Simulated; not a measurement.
# Cs2Y2Zn2Te6, RPBE with spin-orbit coupling: a self-consistent calculation at fixed positions

Program: an electronic-structure code (development build), plane waves with its own PAW datasets. The cell is strained, with displaced atoms. It was generated, and needn't be a real material.

## Input

Lengths are in Å, energies in eV and positions fractional. Keys for the starting density, mixing and convergence are left out.

```yaml
crystal:
  lattice:
    - [4.343187, -0.009244, 0.033412]
    - [2.189202, -8.201494, 0.06197]
    - [-0.088438, 0.062893, -11.589045]
  atoms:
    - { symbol: Cs, position: [0.823274, 0.51009, 0.769874] }
    - { symbol: Cs, position: [0.356122, 0.469225, 0.244466] }
    - { symbol: "Y", position: [0.12352, 0.997502, 0.994321] }
    - { symbol: "Y", position: [0.973511, 0.997768, 0.507255] }
    - { symbol: Zn, position: [0.475041, 0.066059, 0.730837] }
    - { symbol: Zn, position: [0.616574, 0.897252, 0.275185] }
    - { symbol: Te, position: [0.43615, 0.211227, 0.924359] }
    - { symbol: Te, position: [0.713809, 0.719318, 0.455542] }
    - { symbol: Te, position: [0.690225, 0.756944, 0.05524] }
    - { symbol: Te, position: [0.33879, 0.253332, 0.577409] }
    - { symbol: Te, position: [0.069963, 0.856874, 0.738671] }
    - { symbol: Te, position: [0.900318, 0.130911, 0.248858] }
kpoints:
  mp_grid: { grid: [4, 3, 2], shift: [0.0, 0.0, 0.5] }
magnetization:
  noncollinear: true
  spin_orbit: true
scf:
  occupations: { method: fermi_dirac }
hamiltonian:
  pseudopotentials: { kind: paw_fr }
  xc: rpbe
basis:
  ecutwfc: 420
```

## Result

- Free energy: -67690.9250 eV per cell, -5640.9104 eV per atom (its zero depends on the PAW datasets)
- Energy extrapolated to zero smearing: -67690.9248 eV per cell
- Valence electrons: 160
- k-points at the start of the run: 12
- Spin: spinor wavefunctions, with every site's spin moment under 0.01 μB

Electrons near each atom are the smooth valence density's integral over a sphere (radii in Å: Cs 1.40, Y 1.40, Zn 1.40, Te 1.40). The spheres may overlap, only waves up to 11 Å⁻¹ are summed, and the values aren't ionic charges.

| Atom | Electrons |
|---|---|
| Cs 1 | 6.73 |
| Cs 2 | 6.73 |
| Y 3 | 8.90 |
| Y 4 | 8.79 |
| Zn 5 | 11.47 |
| Zn 6 | 11.16 |
| Te 7 | 14.37 |
| Te 8 | 14.21 |
| Te 9 | 14.23 |
| Te 10 | 14.30 |
| Te 11 | 14.25 |
| Te 12 | 14.24 |

Long-wave Fourier components of the smooth valence density, as its integral over the cell times exp(-iG·r), in electrons:

| h k l | d, Å | Re | Im |
|---|---|---|---|
| 0 0 1 | 11.588 | -3.11 | 5.54 |
| 0 1 0 | 8.197 | 44.0 | 2.46 |
| 0 1 -1 | 6.726 | -7.02 | -4.19 |
| 0 1 1 | 6.657 | 11.6 | 2.02 |
| 0 0 2 | 5.794 | -5.40 | -2.06 |
| 0 1 -2 | 4.756 | -6.37 | 5.70 |
| 0 1 2 | 4.707 | -7.69 | 3.61 |
| 1 1 0 | 4.202 | -24.3 | 10.2 |
| 1 0 0 | 4.194 | -9.68 | 11.6 |
| 0 2 0 | 4.098 | -16.3 | -5.01 |
| 1 1 -1 | 3.973 | 12.7 | 2.32 |
| 1 0 -1 | 3.958 | -31.0 | -0.50 |
| 1 1 1 | 3.928 | -8.37 | -9.19 |
| 1 0 1 | 3.928 | 19.6 | -3.46 |

This state isn't known to be the ground state.
